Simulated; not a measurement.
# Cr4Sb8, a composed functional: a self-consistent calculation at fixed positions

Program: an electronic-structure code (development build), plane waves with its own PAW datasets. The cell is disordered. It was generated, and needn't be a real material.

## Input

Lengths are in Å, energies in eV and positions fractional. Keys for the starting density, mixing and convergence are left out.

```yaml
crystal:
  lattice:
    - [6.816667, 0.152889, -0.507469]
    - [-0.69327, 6.059569, -0.946517]
    - [0.56991, 0.216622, 6.5085]
  atoms:
    - { symbol: Cr, position: [0.647489, 0.828952, 0.717271] }
    - { symbol: Cr, position: [0.010655, 0.100801, 0.768831] }
    - { symbol: Cr, position: [0.407797, 0.000527, 0.428923] }
    - { symbol: Cr, position: [0.145065, 0.312771, 0.352369] }
    - { symbol: Sb, position: [0.976084, 0.721444, 0.983626] }
    - { symbol: Sb, position: [0.513546, 0.561962, 0.336101] }
    - { symbol: Sb, position: [0.715631, 0.335514, 0.999923] }
    - { symbol: Sb, position: [0.041305, 0.751255, 0.438387] }
    - { symbol: Sb, position: [0.341817, 0.990506, 0.989205] }
    - { symbol: Sb, position: [0.390488, 0.372984, 0.737078] }
    - { symbol: Sb, position: [0.795456, 0.033929, 0.274647] }
    - { symbol: Sb, position: [0.797342, 0.408363, 0.586494] }
kpoints:
  mp_grid: { grid: [3, 3, 3], shift: [0.5, 0.5, 0.5] }
magnetization:
  spin_polarized: false
scf:
  occupations: { method: gaussian, width: 0.0124 }
  lower_state_search: "off"
hamiltonian:
  pseudopotentials: { kind: paw }
  xc: { exchange: r2scan, correlation: pbe }
basis:
  ecutwfc: 500
```

## Result

- Free energy: -65505.2907 eV per cell, -5458.7742 eV per atom (its zero depends on the PAW datasets)
- Energy extrapolated to zero smearing: -65505.2903 eV per cell
- Valence electrons: 176
- k-points at the start of the run: 14
- Spin: not polarised

Electrons near each atom are the smooth valence density's integral over a sphere (radii in Å: Cr 1.40, Sb 1.40). The spheres may overlap, only waves up to 11 Å⁻¹ are summed, and the values aren't ionic charges.

| Atom | Electrons |
|---|---|
| Cr 1 | 12.95 |
| Cr 2 | 13.03 |
| Cr 3 | 13.04 |
| Cr 4 | 13.00 |
| Sb 5 | 13.15 |
| Sb 6 | 13.16 |
| Sb 7 | 13.23 |
| Sb 8 | 13.17 |
| Sb 9 | 13.08 |
| Sb 10 | 13.11 |
| Sb 11 | 13.20 |
| Sb 12 | 13.28 |

Long-wave Fourier components of the smooth valence density, as the integral over the cell of the density times exp(-iG·r), in electrons:

| h k l | d, Å | Re | Im |
|---|---|---|---|
| 1 0 0 | 6.816 | 2.17 | 10.7 |
| 0 0 1 | 6.481 | -14.2 | 2.35 |
| 0 1 0 | 6.101 | 8.76 | -6.78 |
| 0 1 -1 | 4.760 | 4.14 | 0.50 |
| 1 -1 0 | 4.732 | 6.65 | -13.5 |
| 1 0 1 | 4.705 | -2.79 | 3.51 |
| 1 0 -1 | 4.689 | 8.33 | 5.03 |
| 1 1 0 | 4.380 | 1.08 | -4.79 |
| 0 1 1 | 4.181 | 12.0 | -1.96 |
| 1 -1 1 | 4.024 | -0.84 | -5.45 |
| 1 1 -1 | 3.792 | 1.36 | 5.85 |
| 1 -1 -1 | 3.647 | -10.8 | -25.4 |
| 1 1 1 | 3.486 | 14.4 | 1.11 |
| 2 0 0 | 3.408 | 8.93 | 10.1 |

This state isn't known to be the ground state. Spin polarisation was switched off, and a magnetic state may lie much lower.
